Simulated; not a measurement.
# Ba2CuBiO2, PBE: a self-consistent calculation at fixed positions

Program: an electronic-structure code (development build), plane waves with its own PAW datasets. The cell is a known structure type with other elements put in, then strained and with its atoms displaced. It was generated, and needn't be a real material.

## Input

Lengths are in Å, energies in eV and positions fractional. Keys for the starting density, mixing and convergence are left out.

```yaml
crystal:
  lattice:
    - [4.240781, 0.009416, -0.02685]
    - [-2.112236, 3.623463, 0.08151]
    - [-2.179172, 1.384757, 9.463976]
  atoms:
    - { symbol: Ba, position: [0.743684, 0.241159, 0.236087] }
    - { symbol: Ba, position: [0.272058, 0.746079, 0.75996] }
    - { symbol: Cu, position: [0.503319, 0.488096, 0.503765] }
    - { symbol: Bi, position: [0.000484, 0.000536, 0.993036] }
    - { symbol: O, position: [0.439025, 0.561645, 0.321988] }
    - { symbol: O, position: [0.585177, 0.442595, 0.689756] }
kpoints:
  mp_grid: { grid: [5, 5, 2], shift: [0.0, 0.0, 0.0] }
magnetization:
  spin_polarized: false
scf:
  occupations: { method: fermi_dirac, width: 0.0291 }
  lower_state_search: "off"
hamiltonian:
  pseudopotentials: { kind: paw }
  xc: pbe
basis:
  ecutwfc: 420
```

## Result

- Free energy: -32058.1378 eV per cell, -5343.0230 eV per atom (its zero depends on the PAW datasets)
- Energy extrapolated to zero smearing: -32058.1289 eV per cell
- Valence electrons: 66
- k-points at the start of the run: 26
- Spin: not polarised

Electrons near each atom are the smooth valence density's integral over a sphere (radii in Å: Ba 1.40, Cu 1.40, Bi 1.40, O 0.95). The spheres may overlap, only waves up to 11 Å⁻¹ are summed, and the values aren't ionic charges.

| Atom | Electrons |
|---|---|
| Ba 1 | 7.46 |
| Ba 2 | 7.49 |
| Cu 3 | 19.57 |
| Bi 4 | 12.95 |
| O 5 | 5.70 |
| O 6 | 5.69 |

Long-wave Fourier components of the smooth valence density, as its integral over the cell times exp(-iG·r), in electrons:

| h k l | d, Å | Re | Im |
|---|---|---|---|
| 0 0 1 | 9.422 | -7.87 | 1.25 |
| 0 0 2 | 4.711 | 8.39 | 0.43 |
| 1 0 0 | 3.642 | -16.0 | 1.02 |
| 1 -1 -1 | 3.637 | -15.7 | 0.97 |
| 0 1 0 | 3.580 | -15.3 | -1.06 |
| 0 1 1 | 3.545 | 22.8 | 0.35 |
| 1 0 -1 | 3.544 | 23.4 | -0.13 |
| 1 -1 0 | 3.511 | 22.4 | -1.10 |
| 1 -1 -2 | 3.286 | 32.6 | -2.39 |
| 1 0 1 | 3.267 | 31.1 | -0.56 |
| 0 1 -1 | 3.178 | 31.2 | 1.28 |
| 0 0 3 | 3.141 | 0.49 | 1.07 |
| 0 1 2 | 3.106 | -4.43 | -0.09 |
| 1 0 -2 | 3.066 | -4.45 | -1.09 |

This state isn't known to be the ground state.
